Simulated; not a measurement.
# B2Y2Au2, r2SCAN: a self-consistent calculation at fixed positions

Program: an electronic-structure code (development build), plane waves with its own PAW datasets. The cell is a known structure type with other elements put in, at an estimated volume. It was generated, and needn't be a real material.

## Input

Lengths are in Å, energies in eV and positions fractional. Keys for the starting density, mixing and convergence are left out.

```yaml
crystal:
  lattice:
    - [4.023081, 0.0, 0.0]
    - [-2.011541, 3.484094, 0.0]
    - [0.0, 0.0, 7.079797]
  atoms:
    - { symbol: B, position: [0.3333, 0.6667, 0.775] }
    - { symbol: B, position: [0.6666, 0.3333, 0.275] }
    - { symbol: "Y", position: [0.0, 0.0, 0.0] }
    - { symbol: "Y", position: [0.0, 0.0, 0.5] }
    - { symbol: Au, position: [0.3333, 0.6667, 0.234] }
    - { symbol: Au, position: [0.6666, 0.3333, 0.734] }
kpoints:
  mp_grid: { grid: [5, 5, 3], shift: [0.0, 0.0, 0.0] }
magnetization:
  spin_polarized: false
scf:
  occupations: { method: cold, width: 0.1139 }
  lower_state_search: "off"
hamiltonian:
  pseudopotentials: { kind: paw }
  xc: r2scan
basis:
  ecutwfc: 500
```

## Result

- Free energy: -34361.4612 eV per cell, -5726.9102 eV per atom (its zero depends on the PAW datasets)
- Energy extrapolated to zero smearing: -34361.4595 eV per cell
- Valence electrons: 66
- k-points at the start of the run: 24
- Spin: not polarised

Electrons near each atom are the smooth valence density's integral over a sphere (radii in Å: B 1.15, Y 1.40, Au 1.40). The spheres may overlap, only waves up to 11 Å⁻¹ are summed, and the values aren't ionic charges.

| Atom | Electrons |
|---|---|
| B 1 | 2.60 |
| B 2 | 2.60 |
| Y 3 | 8.95 |
| Y 4 | 8.95 |
| Au 5 | 18.21 |
| Au 6 | 18.21 |

Long-wave Fourier components of the smooth valence density, as its integral over the cell times exp(-iG·r), in electrons:

| h k l | d, Å | Re | Im |
|---|---|---|---|
| 0 0 2 | 3.540 | -16.9 | -4.21 |
| 0 1 0 | 3.484 | -2.60 | 0.00 |
| 1 0 0 | 3.484 | -2.60 | 0.00 |
| 1 -1 0 | 3.484 | -2.60 | 0.00 |
| 0 1 1 | 3.126 | 18.4 | 2.57 |
| 0 1 -1 | 3.126 | -18.4 | 2.57 |
| 1 0 1 | 3.126 | -18.4 | -2.57 |
| 1 0 -1 | 3.126 | 18.4 | -2.56 |
| 1 -1 1 | 3.126 | 18.4 | 2.57 |
| 1 -1 -1 | 3.126 | -18.4 | 2.56 |
| 0 1 2 | 2.483 | 18.4 | 1.60 |
| 0 1 -2 | 2.483 | 18.4 | -1.60 |
| 1 0 2 | 2.483 | 18.4 | 1.61 |
| 1 0 -2 | 2.483 | 18.4 | -1.60 |

This state isn't known to be the ground state.
